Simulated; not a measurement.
# Ga2Pt2Mn2, r2SCAN +U: a self-consistent calculation at fixed positions

Program: an electronic-structure code (development build), plane waves with its own PAW datasets. The cell matches entry 1523336 of the Crystallography Open Database, at 0.972 times its volume per atom.

## Input

Lengths are in Å, energies in eV and positions fractional. Keys for the starting density, mixing and convergence are left out.

```yaml
crystal:
  lattice:
    - [4.287546, 0.0, 0.0]
    - [-2.143773, 3.713125, 0.0]
    - [0.0, 0.0, 5.52388]
  atoms:
    - { symbol: Ga, position: [0.3333, 0.6667, 0.75] }
    - { symbol: Ga, position: [0.6666, 0.3333, 0.25] }
    - { symbol: Pt, position: [0.3333, 0.6667, 0.25] }
    - { symbol: Pt, position: [0.6666, 0.3333, 0.75] }
    - { symbol: Mn, position: [0.0, 0.0, 0.0] }
    - { symbol: Mn, position: [0.0, 0.0, 0.5] }
kpoints:
  mp_grid: { grid: [5, 5, 3], shift: [0.0, 0.0, 0.0] }
magnetization:
  spin_polarized: false
scf:
  occupations: { method: fermi_dirac }
  lower_state_search: "off"
hamiltonian:
  pseudopotentials: { kind: paw }
  xc: r2scan
  hubbard:
    projectors: all-electron-ortho-atomic
    sites: [{ species: Pt, l: d, u_eff: 5.03 }]
basis:
  ecutwfc: 500
```

## Result

- Free energy: -40457.4930 eV per cell, -6742.9155 eV per atom (its zero depends on the PAW datasets)
- Energy extrapolated to zero smearing: -40457.3095 eV per cell
- Valence electrons: 92
- k-points at the start of the run: 18
- Spin: not polarised

Electrons near each atom are the smooth valence density's integral over a sphere (radii in Å: Ga 1.40, Pt 1.40, Mn 1.40). The spheres may overlap, only waves up to 11 Å⁻¹ are summed, and the values aren't ionic charges.

| Atom | Electrons |
|---|---|
| Ga 1 | 12.36 |
| Ga 2 | 12.36 |
| Pt 3 | 17.33 |
| Pt 4 | 17.33 |
| Mn 5 | 14.26 |
| Mn 6 | 14.26 |

Eigenvalues of the Hubbard occupation matrices (for one spin):

- Pt 3 5d: 0.91 0.91 0.92 0.94 0.94
- Pt 4 5d: 0.91 0.91 0.92 0.94 0.94

Long-wave Fourier components of the smooth valence density, as its integral over the cell times exp(-iG·r), in electrons:

| h k l | d, Å | Re | Im |
|---|---|---|---|
| 0 1 0 | 3.713 | 0.31 | 0.00 |
| 1 0 0 | 3.713 | 0.30 | -0.01 |
| 1 -1 0 | 3.713 | 0.30 | -0.01 |
| 0 1 1 | 3.082 | 3.52 | 0.00 |
| 0 1 -1 | 3.082 | -3.52 | 0.00 |
| 1 0 1 | 3.082 | -3.52 | 0.00 |
| 1 0 -1 | 3.082 | 3.52 | 0.00 |
| 1 -1 1 | 3.082 | 3.52 | 0.00 |
| 1 -1 -1 | 3.082 | -3.52 | 0.00 |
| 0 0 2 | 2.762 | -18.0 | 0.00 |
| 0 1 2 | 2.216 | 31.5 | 0.00 |
| 0 1 -2 | 2.216 | 31.5 | 0.00 |
| 1 0 2 | 2.216 | 31.5 | 0.00 |
| 1 0 -2 | 2.216 | 31.5 | 0.00 |

This state isn't known to be the ground state.
